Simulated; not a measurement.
# NaO2Rh, PBE: a self-consistent calculation at fixed positions

Program: an electronic-structure code (development build), plane waves with its own PAW datasets. The cell is strained, with displaced atoms. It was generated, and needn't be a real material.

## Input

Lengths are in Å, energies in eV and positions fractional. Keys for the starting density, mixing and convergence are left out.

```yaml
crystal:
  lattice:
    - [3.120739, 0.034265, -0.012061]
    - [-1.530695, 2.536806, 0.015937]
    - [-0.03994, -1.683505, 4.913271]
  atoms:
    - { symbol: Na, position: [0.993151, 0.984728, 0.996556] }
    - { symbol: O, position: [0.245071, 0.502317, 0.741612] }
    - { symbol: O, position: [0.798799, 0.535769, 0.255476] }
    - { symbol: Rh, position: [0.508581, 0.964038, 0.503083] }
kpoints:
  mp_grid: { grid: [7, 7, 4], shift: [0.0, 0.0, 0.5] }
magnetization:
  spin_polarized: false
scf:
  occupations: { method: gaussian, width: 0.1143 }
  lower_state_search: "off"
hamiltonian:
  pseudopotentials: { kind: paw }
  xc: pbe
basis:
  ecutwfc: 420
```

## Result

- Free energy: -9022.6933 eV per cell, -2255.6733 eV per atom (its zero depends on the PAW datasets)
- Energy extrapolated to zero smearing: -9022.6933 eV per cell
- Valence electrons: 38
- k-points at the start of the run: 98
- Spin: not polarised

Electrons near each atom are the smooth valence density's integral over a sphere (radii in Å: Na 1.40, O 0.95, Rh 1.40). The spheres may overlap, only waves up to 11 Å⁻¹ are summed, and the values aren't ionic charges.

| Atom | Electrons |
|---|---|
| Na 1 | 9.06 |
| O 2 | 5.69 |
| O 3 | 5.66 |
| Rh 4 | 16.49 |

Long-wave Fourier components of the smooth valence density, as the integral over the cell of the density times exp(-iG·r), in electrons:

| h k l | d, Å | Re | Im |
|---|---|---|---|
| 0 0 1 | 4.920 | -6.61 | 0.42 |
| 1 0 0 | 2.645 | -1.83 | 0.61 |
| 1 -1 0 | 2.600 | -3.22 | 2.24 |
| 1 0 -1 | 2.529 | 7.58 | 0.96 |
| 0 1 -1 | 2.513 | -3.06 | -1.64 |
| 1 -1 1 | 2.474 | 6.92 | -2.74 |
| 0 0 2 | 2.460 | 7.30 | -0.22 |
| 0 1 0 | 2.419 | 6.99 | 3.42 |
| 1 0 1 | 2.171 | 19.6 | -1.03 |
| 1 -1 -1 | 2.156 | 19.4 | -2.52 |
| 0 1 -2 | 2.092 | 18.7 | 1.29 |
| 1 0 -2 | 1.991 | -1.98 | 0.18 |
| 1 -1 2 | 1.956 | -0.13 | 2.00 |
| 0 1 1 | 1.939 | -0.30 | -0.80 |

This state isn't known to be the ground state.
